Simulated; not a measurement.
# ZnPtC6N6, a composed functional: a self-consistent calculation at fixed positions

Program: an electronic-structure code (development build), plane waves with its own PAW datasets. The cell is strained, with displaced atoms. It was generated, and needn't be a real material.

## Input

Lengths are in Å, energies in eV and positions fractional. Keys for the starting density, mixing and convergence are left out.

```yaml
crystal:
  lattice:
    - [0.0354957, 5.18672948, 5.01966723]
    - [5.08705917, -0.01930348, 5.0744664]
    - [5.12294414, 5.27741362, -0.05518845]
  atoms:
    - { symbol: Zn, position: [0.49423806, 0.50586827, 0.50440399] }
    - { symbol: Pt, position: [0.00676463, 0.00530556, 0.99933992] }
    - { symbol: C, position: [0.18431865, 0.19398117, 0.81964852] }
    - { symbol: C, position: [0.79898823, 0.80925723, 0.1961242] }
    - { symbol: C, position: [0.8105712, 0.19204018, 0.19788545] }
    - { symbol: C, position: [0.19995534, 0.81383858, 0.79175078] }
    - { symbol: C, position: [0.19077245, 0.80639463, 0.20476295] }
    - { symbol: C, position: [0.79921798, 0.19927355, 0.80240739] }
    - { symbol: "N", position: [0.3076255, 0.29583354, 0.69110023] }
    - { symbol: "N", position: [0.69270312, 0.69853609, 0.29852214] }
    - { symbol: "N", position: [0.70087443, 0.29534736, 0.30550863] }
    - { symbol: "N", position: [0.30113386, 0.70547169, 0.70734158] }
    - { symbol: "N", position: [0.29775185, 0.71725592, 0.29660729] }
    - { symbol: "N", position: [0.70112236, 0.29712992, 0.71154666] }
kpoints:
  mp_grid: { grid: [3, 3, 3], shift: [0.0, 0.0, 0.0] }
magnetization:
  spin_polarized: false
scf:
  occupations: { method: gaussian, width: 0.2056 }
  lower_state_search: "off"
hamiltonian:
  pseudopotentials: { kind: paw }
  xc: { exchange: { pbe: 0.9, rpw86: 0.1 }, correlation: lda }
basis:
  ecutwfc: 420
```

## Result

- Free energy: -19852.6369 eV per cell, -1418.0455 eV per atom (its zero depends on the PAW datasets)
- Energy extrapolated to zero smearing: -19852.6369 eV per cell
- Valence electrons: 84
- k-points at the start of the run: 14
- Spin: not polarised

Electrons near each atom are the smooth valence density's integral over a sphere (radii in Å: Zn 1.40, Pt 1.40, C 1.06, N 1.02). The spheres may overlap, only waves up to 11 Å⁻¹ are summed, and the values aren't ionic charges.

| Atom | Electrons |
|---|---|
| Zn 1 | 11.76 |
| Pt 2 | 17.86 |
| C 3 | 4.90 |
| C 4 | 4.92 |
| C 5 | 5.11 |
| C 6 | 5.46 |
| C 7 | 5.16 |
| C 8 | 5.36 |
| N 9 | 5.39 |
| N 10 | 5.53 |
| N 11 | 5.59 |
| N 12 | 5.85 |
| N 13 | 5.66 |
| N 14 | 5.82 |

Long-wave Fourier components of the smooth valence density, as its integral over the cell times exp(-iG·r), in electrons:

| h k l | d, Å | Re | Im |
|---|---|---|---|
| 0 0 1 | 5.996 | 3.23 | 0.35 |
| 0 1 0 | 5.941 | 4.44 | -0.18 |
| 1 1 1 | 5.912 | 2.98 | -0.69 |
| 1 0 0 | 5.858 | 2.94 | -0.90 |
| 1 0 1 | 5.240 | 43.3 | -0.49 |
| 0 1 1 | 5.087 | 43.1 | -1.65 |
| 1 1 0 | 5.074 | 43.7 | -2.12 |
| 0 1 -1 | 3.685 | 13.7 | -0.48 |
| 1 1 2 | 3.675 | 13.1 | 0.24 |
| 1 -1 0 | 3.625 | 13.4 | 0.29 |
| 2 1 1 | 3.607 | 14.0 | -2.22 |
| 1 2 1 | 3.593 | 13.6 | -2.76 |
| 1 0 -1 | 3.592 | 14.2 | 0.39 |
| 1 0 2 | 3.173 | 2.81 | -0.42 |

This state isn't known to be the ground state.
